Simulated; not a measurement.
# K4Cl8Be2, a composed functional: a self-consistent calculation at fixed positions

Program: an electronic-structure code (development build), plane waves with its own PAW datasets. The cell is a known structure type with other elements put in, at an estimated volume. It was generated, and needn't be a real material.

## Input

Lengths are in Å, energies in eV and positions fractional. Keys for the starting density, mixing and convergence are left out.

```yaml
crystal:
  lattice:
    - [4.215363, 0.0, 0.0]
    - [0.0, 12.398346, 0.0]
    - [-0.320289, 0.0, 7.440142]
  atoms:
    - { symbol: K, position: [0.5153, 0.179, 0.4035] }
    - { symbol: K, position: [0.4847, 0.679, 0.0965] }
    - { symbol: K, position: [0.4847, 0.821, 0.5965] }
    - { symbol: K, position: [0.5153, 0.321, 0.9035] }
    - { symbol: Cl, position: [0.0064, 0.1963, 0.121] }
    - { symbol: Cl, position: [0.9936, 0.6963, 0.379] }
    - { symbol: Cl, position: [0.9936, 0.8037, 0.879] }
    - { symbol: Cl, position: [0.0064, 0.3037, 0.621] }
    - { symbol: Be, position: [0.0, 0.0, 0.0] }
    - { symbol: Be, position: [0.0, 0.5, 0.5] }
    - { symbol: Cl, position: [0.4433, 0.9528, 0.2479] }
    - { symbol: Cl, position: [0.5567, 0.4528, 0.2521] }
    - { symbol: Cl, position: [0.5567, 0.0472, 0.7521] }
    - { symbol: Cl, position: [0.4433, 0.5472, 0.7479] }
kpoints:
  mp_grid: { grid: [4, 2, 3], shift: [0.5, 0.5, 0.0] }
magnetization:
  spin_polarized: false
scf:
  occupations: { method: fermi_dirac }
  lower_state_search: "off"
hamiltonian:
  pseudopotentials: { kind: paw }
  xc: { exchange: pbe, correlation: pbe }
basis:
  ecutwfc: 420
```

## Result

- Free energy: -14991.0292 eV per cell, -1070.7878 eV per atom (its zero depends on the PAW datasets)
- Energy extrapolated to zero smearing: -14991.0292 eV per cell
- Valence electrons: 96
- k-points at the start of the run: 6
- Spin: not polarised

Electrons near each atom are the smooth valence density's integral over a sphere (radii in Å: K 1.40, Cl 1.28, Be 1.31). The spheres may overlap, only waves up to 11 Å⁻¹ are summed, and the values aren't ionic charges.

| Atom | Electrons |
|---|---|
| K 1 | 7.86 |
| K 2 | 7.86 |
| K 3 | 7.86 |
| K 4 | 7.86 |
| Cl 5 | 6.20 |
| Cl 6 | 6.20 |
| Cl 7 | 6.20 |
| Cl 8 | 6.20 |
| Be 9 | 0.87 |
| Be 10 | 0.87 |
| Cl 11 | 6.15 |
| Cl 12 | 6.15 |
| Cl 13 | 6.15 |
| Cl 14 | 6.15 |

Long-wave Fourier components of the smooth valence density, as its integral over the cell times exp(-iG·r), in electrons:

| h k l | d, Å | Re | Im |
|---|---|---|---|
| 0 1 1 | 6.380 | -2.05 | 0.00 |
| 0 1 -1 | 6.380 | -2.05 | 0.00 |
| 0 2 0 | 6.199 | -15.4 | 0.00 |
| 0 2 1 | 4.763 | -9.39 | 0.00 |
| 0 2 -1 | 4.763 | 9.39 | 0.00 |
| 1 0 0 | 4.212 | -23.0 | 0.00 |
| 1 1 0 | 3.988 | 3.43 | 0.00 |
| 1 -1 0 | 3.988 | -3.43 | 0.00 |
| 0 0 2 | 3.720 | -7.91 | 0.00 |
| 0 3 1 | 3.613 | 8.83 | 0.00 |
| 0 3 -1 | 3.613 | 8.83 | 0.00 |
| 1 1 -1 | 3.576 | 18.7 | 0.00 |
| 1 -1 -1 | 3.576 | 18.7 | 0.00 |
| 0 1 2 | 3.563 | 3.31 | 0.00 |

This state isn't known to be the ground state.
